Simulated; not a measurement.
# La2Bi2Sn2, PBE: a self-consistent calculation at fixed positions

Program: an electronic-structure code (development build), plane waves with its own PAW datasets. The cell is a known structure type with other elements put in, at an estimated volume. It was generated, and needn't be a real material.

## Input

Lengths are in Å, energies in eV and positions fractional. Keys for the starting density, mixing and convergence are left out.

```yaml
crystal:
  lattice:
    - [2.552411, 4.420905, 0.0]
    - [-2.552411, 4.420905, 0.0]
    - [0.0, 0.0, 7.99486]
  atoms:
    - { symbol: La, position: [0.0, 0.0, 0.0] }
    - { symbol: La, position: [0.0, 0.0, 0.5] }
    - { symbol: Bi, position: [0.3333, 0.3334, 0.6907] }
    - { symbol: Bi, position: [0.6666, 0.6667, 0.1907] }
    - { symbol: Sn, position: [0.3333, 0.3334, 0.2802] }
    - { symbol: Sn, position: [0.6666, 0.6667, 0.7802] }
kpoints:
  mp_grid: { grid: [4, 4, 3], shift: [0.0, 0.0, 0.5] }
magnetization:
  spin_polarized: false
scf:
  occupations: { method: fermi_dirac }
  lower_state_search: "off"
hamiltonian:
  pseudopotentials: { kind: paw }
  xc: pbe
basis:
  ecutwfc: 420
```

## Result

- Free energy: -49343.7006 eV per cell, -8223.9501 eV per atom (its zero depends on the PAW datasets)
- Energy extrapolated to zero smearing: -49343.6058 eV per cell
- Valence electrons: 80
- k-points at the start of the run: 17
- Spin: not polarised

Electrons near each atom are the smooth valence density's integral over a sphere (radii in Å: La 1.40, Bi 1.40, Sn 1.40). The spheres may overlap, only waves up to 11 Å⁻¹ are summed, and the values aren't ionic charges.

| Atom | Electrons |
|---|---|
| La 1 | 8.23 |
| La 2 | 8.23 |
| Bi 3 | 12.95 |
| Bi 4 | 12.95 |
| Sn 5 | 12.29 |
| Sn 6 | 12.29 |

Long-wave Fourier components of the smooth valence density, as its integral over the cell times exp(-iG·r), in electrons:

| h k l | d, Å | Re | Im |
|---|---|---|---|
| 0 1 0 | 4.421 | -8.37 | 0.01 |
| 1 0 0 | 4.421 | -8.37 | -0.01 |
| 1 1 0 | 4.421 | -8.35 | 0.00 |
| 0 0 2 | 3.997 | -21.8 | -6.41 |
| 0 1 1 | 3.869 | -0.69 | 9.44 |
| 0 1 -1 | 3.869 | 0.69 | 9.44 |
| 1 0 1 | 3.869 | -0.69 | 9.44 |
| 1 0 -1 | 3.869 | 0.69 | 9.44 |
| 1 1 1 | 3.869 | 0.69 | -9.44 |
| 1 1 -1 | 3.869 | -0.69 | -9.44 |
| 0 1 2 | 2.965 | 20.9 | 2.27 |
| 0 1 -2 | 2.965 | 20.9 | -2.28 |
| 1 0 2 | 2.965 | 20.9 | 2.28 |
| 1 0 -2 | 2.965 | 20.9 | -2.27 |

This state isn't known to be the ground state.
